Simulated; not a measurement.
# Co2S8Lu4, r2SCAN: a self-consistent calculation at fixed positions

Program: an electronic-structure code (development build), plane waves with its own PAW datasets. The cell is a known structure type with other elements put in, then strained and with its atoms displaced. It was generated, and needn't be a real material.

## Input

Lengths are in Å, energies in eV and positions fractional. Keys for the starting density, mixing and convergence are left out.

```yaml
crystal:
  lattice:
    - [-0.140945, 5.501475, 5.311359]
    - [5.259055, -0.067106, 5.23752]
    - [5.201877, 5.370458, -0.009929]
  atoms:
    - { symbol: Co, position: [0.006509, 0.998627, 0.001545] }
    - { symbol: Co, position: [0.249591, 0.252727, 0.250945] }
    - { symbol: S, position: [0.377956, 0.378829, 0.373865] }
    - { symbol: S, position: [0.373412, 0.876077, 0.870894] }
    - { symbol: S, position: [0.379714, 0.374097, 0.876333] }
    - { symbol: S, position: [0.86917, 0.383037, 0.870029] }
    - { symbol: S, position: [0.874493, 0.374771, 0.37306] }
    - { symbol: S, position: [0.875979, 0.874452, 0.878262] }
    - { symbol: S, position: [0.383489, 0.867367, 0.370698] }
    - { symbol: S, position: [0.873332, 0.881356, 0.373054] }
    - { symbol: Lu, position: [0.629018, 0.628413, 0.625313] }
    - { symbol: Lu, position: [0.132914, 0.628249, 0.620911] }
    - { symbol: Lu, position: [0.625722, 0.633572, 0.121346] }
    - { symbol: Lu, position: [0.622176, 0.127147, 0.621911] }
kpoints:
  mp_grid: { grid: [3, 3, 3], shift: [0.0, 0.0, 0.5] }
magnetization:
  spin_polarized: false
scf:
  occupations: { method: fermi_dirac }
  lower_state_search: "off"
hamiltonian:
  pseudopotentials: { kind: paw }
  xc: r2scan
basis:
  ecutwfc: 500
```

## Result

- Free energy: -76504.9394 eV per cell, -5464.6385 eV per atom (its zero depends on the PAW datasets)
- Energy extrapolated to zero smearing: -76504.6808 eV per cell
- Valence electrons: 182
- k-points at the start of the run: 14
- Spin: not polarised

Electrons near each atom are the smooth valence density's integral over a sphere (radii in Å: Co 1.39, S 1.32, Lu 1.40). The spheres may overlap, only waves up to 11 Å⁻¹ are summed, and the values aren't ionic charges.

| Atom | Electrons |
|---|---|
| Co 1 | 16.45 |
| Co 2 | 16.40 |
| S 3 | 5.47 |
| S 4 | 5.47 |
| S 5 | 5.45 |
| S 6 | 5.45 |
| S 7 | 5.44 |
| S 8 | 5.45 |
| S 9 | 5.49 |
| S 10 | 5.48 |
| Lu 11 | 22.92 |
| Lu 12 | 22.89 |
| Lu 13 | 22.93 |
| Lu 14 | 22.91 |

Long-wave Fourier components of the smooth valence density, as its integral over the cell times exp(-iG·r), in electrons:

| h k l | d, Å | Re | Im |
|---|---|---|---|
| 1 0 0 | 6.307 | -17.1 | 15.3 |
| 0 1 0 | 6.191 | -15.2 | 17.6 |
| 0 0 1 | 6.109 | -16.2 | 15.3 |
| 1 1 1 | 6.091 | -15.7 | -16.4 |
| 1 0 1 | 5.466 | 0.48 | -0.71 |
| 0 1 1 | 5.298 | 0.28 | 0.35 |
| 1 1 0 | 5.279 | -0.44 | -0.29 |
| 1 -1 0 | 3.876 | 27.7 | 0.46 |
| 2 1 1 | 3.819 | 27.6 | 1.82 |
| 0 1 -1 | 3.776 | 27.5 | 1.13 |
| 1 0 -1 | 3.769 | 27.5 | 1.05 |
| 1 1 2 | 3.736 | 27.3 | 1.71 |
| 1 2 1 | 3.711 | 27.2 | -2.77 |
| 2 0 1 | 3.326 | 39.5 | 36.1 |

This state isn't known to be the ground state.
